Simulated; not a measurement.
# Co2Na2F6, a composed functional: a self-consistent calculation at fixed positions

Program: an electronic-structure code (development build), plane waves with its own PAW datasets. The cell is a known structure type with other elements put in, at an estimated volume. It was generated, and needn't be a real material.

## Input

Lengths are in Å, energies in eV and positions fractional. Keys for the starting density, mixing and convergence are left out.

```yaml
crystal:
  lattice:
    - [2.998567, 0.0, 0.0]
    - [1.499283, -4.975539, 0.0]
    - [0.0, 0.0, -7.318546]
  atoms:
    - { symbol: Co, position: [0.0, 0.0, 0.0] }
    - { symbol: Co, position: [0.0, 0.0, 0.5] }
    - { symbol: Na, position: [0.254, 0.492, 0.75] }
    - { symbol: Na, position: [0.746, 0.508, 0.25] }
    - { symbol: F, position: [0.9276, 0.1448, 0.75] }
    - { symbol: F, position: [0.0724, 0.8552, 0.25] }
    - { symbol: F, position: [0.6273, 0.7454, 0.9424] }
    - { symbol: F, position: [0.3727, 0.2546, 0.4424] }
    - { symbol: F, position: [0.3727, 0.2546, 0.0576] }
    - { symbol: F, position: [0.6273, 0.7454, 0.5576] }
kpoints:
  mp_grid: { grid: [6, 4, 3], shift: [0.5, 0.5, 0.5] }
magnetization:
  spin_polarized: false
scf:
  occupations: { method: cold, width: 0.0373 }
  lower_state_search: "off"
hamiltonian:
  pseudopotentials: { kind: paw }
  xc: { exchange: r2scan, correlation: pbe }
basis:
  ecutwfc: 500
```

## Result

- Free energy: -18102.4764 eV per cell, -1810.2476 eV per atom (its zero depends on the PAW datasets)
- Energy extrapolated to zero smearing: -18102.4754 eV per cell
- Valence electrons: 94
- k-points at the start of the run: 24
- Spin: not polarised

Electrons near each atom are the smooth valence density's integral over a sphere (radii in Å: Co 1.39, Na 1.40, F 0.96). The spheres may overlap, only waves up to 11 Å⁻¹ are summed, and the values aren't ionic charges.

| Atom | Electrons |
|---|---|
| Co 1 | 16.85 |
| Co 2 | 16.85 |
| Na 3 | 8.34 |
| Na 4 | 8.34 |
| F 5 | 6.78 |
| F 6 | 6.78 |
| F 7 | 6.77 |
| F 8 | 6.77 |
| F 9 | 6.77 |
| F 10 | 6.77 |

Long-wave Fourier components of the smooth valence density, as its integral over the cell times exp(-iG·r), in electrons:

| h k l | d, Å | Re | Im |
|---|---|---|---|
| 0 1 0 | 4.976 | 21.4 | 0.00 |
| 0 1 1 | 4.115 | 1.79 | 0.00 |
| 0 1 -1 | 4.115 | -1.79 | 0.00 |
| 0 0 2 | 3.659 | 18.7 | 0.00 |
| 0 1 2 | 2.948 | 30.7 | 0.00 |
| 0 1 -2 | 2.948 | 30.7 | 0.00 |
| 1 0 0 | 2.871 | 18.7 | 0.00 |
| 1 1 0 | 2.871 | 18.7 | 0.00 |
| 1 0 1 | 2.673 | 2.93 | 0.00 |
| 1 0 -1 | 2.673 | -2.93 | 0.00 |
| 1 1 1 | 2.673 | -2.93 | 0.00 |
| 1 1 -1 | 2.673 | 2.93 | 0.00 |
| 0 2 0 | 2.488 | 12.8 | 0.00 |
| 0 2 1 | 2.355 | 8.26 | 0.00 |

This state isn't known to be the ground state.
